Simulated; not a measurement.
# B2Sn5Rh6, r2SCAN: a self-consistent calculation at fixed positions

Program: an electronic-structure code (development build), plane waves with its own PAW datasets. The cell matches entry 1510817 of the Crystallography Open Database, at 0.983 times its volume per atom.

## Input

Lengths are in Å, energies in eV and positions fractional. Keys for the starting density, mixing and convergence are left out.

```yaml
crystal:
  lattice:
    - [3.255647, 5.638941, 0.0]
    - [-3.255647, 5.638941, 0.0]
    - [0.0, 0.0, 5.541958]
  atoms:
    - { symbol: B, position: [0.0, 0.0, 0.5] }
    - { symbol: Sn, position: [0.0, 0.5982, 0.0] }
    - { symbol: Sn, position: [0.5982, 0.4018, 0.0] }
    - { symbol: Sn, position: [0.4018, 0.0, 0.0] }
    - { symbol: B, position: [0.0, 0.0, 0.0] }
    - { symbol: Sn, position: [0.3333, 0.3334, 0.5] }
    - { symbol: Sn, position: [0.6667, 0.6666, 0.5] }
    - { symbol: Rh, position: [0.2551, 0.7449, 0.2542] }
    - { symbol: Rh, position: [0.7449, 0.0, 0.7458] }
    - { symbol: Rh, position: [0.0, 0.2551, 0.2542] }
    - { symbol: Rh, position: [0.2551, 0.7449, 0.7458] }
    - { symbol: Rh, position: [0.7449, 0.0, 0.2542] }
    - { symbol: Rh, position: [0.0, 0.2551, 0.7458] }
kpoints:
  mp_grid: { grid: [3, 3, 3], shift: [0.0, 0.0, 0.5] }
magnetization:
  spin_polarized: false
scf:
  occupations: { method: fermi_dirac, width: 0.0946 }
  lower_state_search: "off"
hamiltonian:
  pseudopotentials: { kind: paw }
  xc: r2scan
basis:
  ecutwfc: 500
```

## Result

- Free energy: -69003.9656 eV per cell, -5307.9974 eV per atom (its zero depends on the PAW datasets)
- Energy extrapolated to zero smearing: -69003.9149 eV per cell
- Valence electrons: 178
- k-points at the start of the run: 8
- Spin: not polarised

Electrons near each atom are the smooth valence density's integral over a sphere (radii in Å: B 1.15, Sn 1.40, Rh 1.40). The spheres may overlap, only waves up to 11 Å⁻¹ are summed, and the values aren't ionic charges.

| Atom | Electrons |
|---|---|
| B 1 | 3.18 |
| Sn 2 | 12.47 |
| Sn 3 | 12.47 |
| Sn 4 | 12.47 |
| B 5 | 3.18 |
| Sn 6 | 12.27 |
| Sn 7 | 12.27 |
| Rh 8 | 16.67 |
| Rh 9 | 16.66 |
| Rh 10 | 16.67 |
| Rh 11 | 16.67 |
| Rh 12 | 16.66 |
| Rh 13 | 16.67 |

Long-wave Fourier components of the smooth valence density, as its integral over the cell times exp(-iG·r), in electrons:

| h k l | d, Å | Re | Im |
|---|---|---|---|
| 0 1 0 | 5.639 | 13.4 | 0.00 |
| 1 0 0 | 5.639 | 13.4 | 0.00 |
| 1 1 0 | 5.639 | 13.4 | 0.00 |
| 0 0 1 | 5.542 | 9.15 | 0.00 |
| 0 1 1 | 3.953 | 3.04 | 0.00 |
| 0 1 -1 | 3.953 | 3.04 | 0.00 |
| 1 0 1 | 3.953 | 3.03 | 0.00 |
| 1 0 -1 | 3.953 | 3.03 | 0.00 |
| 1 1 1 | 3.953 | 3.03 | 0.00 |
| 1 1 -1 | 3.953 | 3.03 | 0.00 |
| 1 2 0 | 3.256 | -15.3 | 29.0 |
| 1 -1 0 | 3.256 | -15.3 | 29.0 |
| 2 1 0 | 3.256 | -15.3 | -29.0 |
| 0 2 0 | 2.820 | -12.7 | 0.00 |

This state isn't known to be the ground state.
